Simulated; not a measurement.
# HgPb2Ge2, PBE0: a self-consistent calculation at fixed positions

Program: an electronic-structure code (development build), plane waves with its own PAW datasets. The cell is a known structure type with other elements put in, then strained and with its atoms displaced. It was generated, and needn't be a real material.

## Input

Lengths are in Å, energies in eV and positions fractional. Keys for the starting density, mixing and convergence are left out.

```yaml
crystal:
  lattice:
    - [-0.040304, 4.677979, -0.031981]
    - [4.784242, -0.040304, -0.008243]
    - [2.381564, 2.356068, -5.576601]
  atoms:
    - { symbol: Hg, position: [0.965649, 0.001989, 0.019805] }
    - { symbol: Pb, position: [0.761414, 0.223991, 0.529706] }
    - { symbol: Pb, position: [0.159619, 0.721797, 0.533997] }
    - { symbol: Ge, position: [0.375832, 0.313678, 0.239899] }
    - { symbol: Ge, position: [0.668199, 0.609135, 0.744004] }
kpoints:
  mp_grid: { grid: [3, 3, 2], shift: [0, 0, 0] }
magnetization:
  spin_polarized: false
scf:
  occupations: { method: gaussian, width: 0.1885 }
hamiltonian:
  pseudopotentials: { kind: paw }
  xc: pbe0
basis:
  ecutwfc: 420
```

## Result

The hybrid ran on the mesh above. Its free energy and density were then corrected to a 4×4×3 mesh, by adding the change that a PBE run showed between the two meshes.

- Free energy: -46214.3941 eV per cell, -9242.8788 eV per atom (its zero depends on the PAW datasets)
- Valence electrons: 76
- k-points at the start of the run: 10
- Spin: not polarised

Electrons near each atom are the smooth valence density's integral over a sphere (radii in Å: Hg 1.40, Pb 1.40, Ge 1.40). The spheres may overlap, only waves up to 11 Å⁻¹ are summed, and the values aren't ionic charges.

| Atom | Electrons |
|---|---|
| Hg 1 | 18.50 |
| Pb 2 | 12.19 |
| Pb 3 | 12.46 |
| Ge 4 | 12.78 |
| Ge 5 | 13.41 |

Long-wave Fourier components of the smooth valence density, as its integral over the cell times exp(-iG·r), in electrons:

| h k l | d, Å | Re | Im |
|---|---|---|---|
| 0 0 1 | 5.556 | -4.77 | 2.38 |
| 0 1 1 | 4.400 | -2.19 | -7.53 |
| 0 1 0 | 4.388 | 2.33 | -3.49 |
| 1 0 1 | 4.332 | -8.58 | 2.74 |
| 1 0 0 | 4.290 | 7.65 | 6.80 |
| 1 -1 0 | 3.373 | 16.5 | -5.77 |
| 1 1 1 | 3.316 | 17.5 | 0.65 |
| 0 1 2 | 2.934 | 22.6 | 0.47 |
| 0 1 -1 | 2.924 | 27.3 | 4.43 |
| 1 0 2 | 2.923 | 27.6 | -1.51 |
| 1 -1 1 | 2.893 | 25.8 | -0.39 |
| 1 0 -1 | 2.885 | 21.8 | -0.78 |
| 1 -1 -1 | 2.874 | 24.6 | 7.65 |
| 1 1 2 | 2.863 | 31.1 | 0.88 |

This state isn't known to be the ground state.
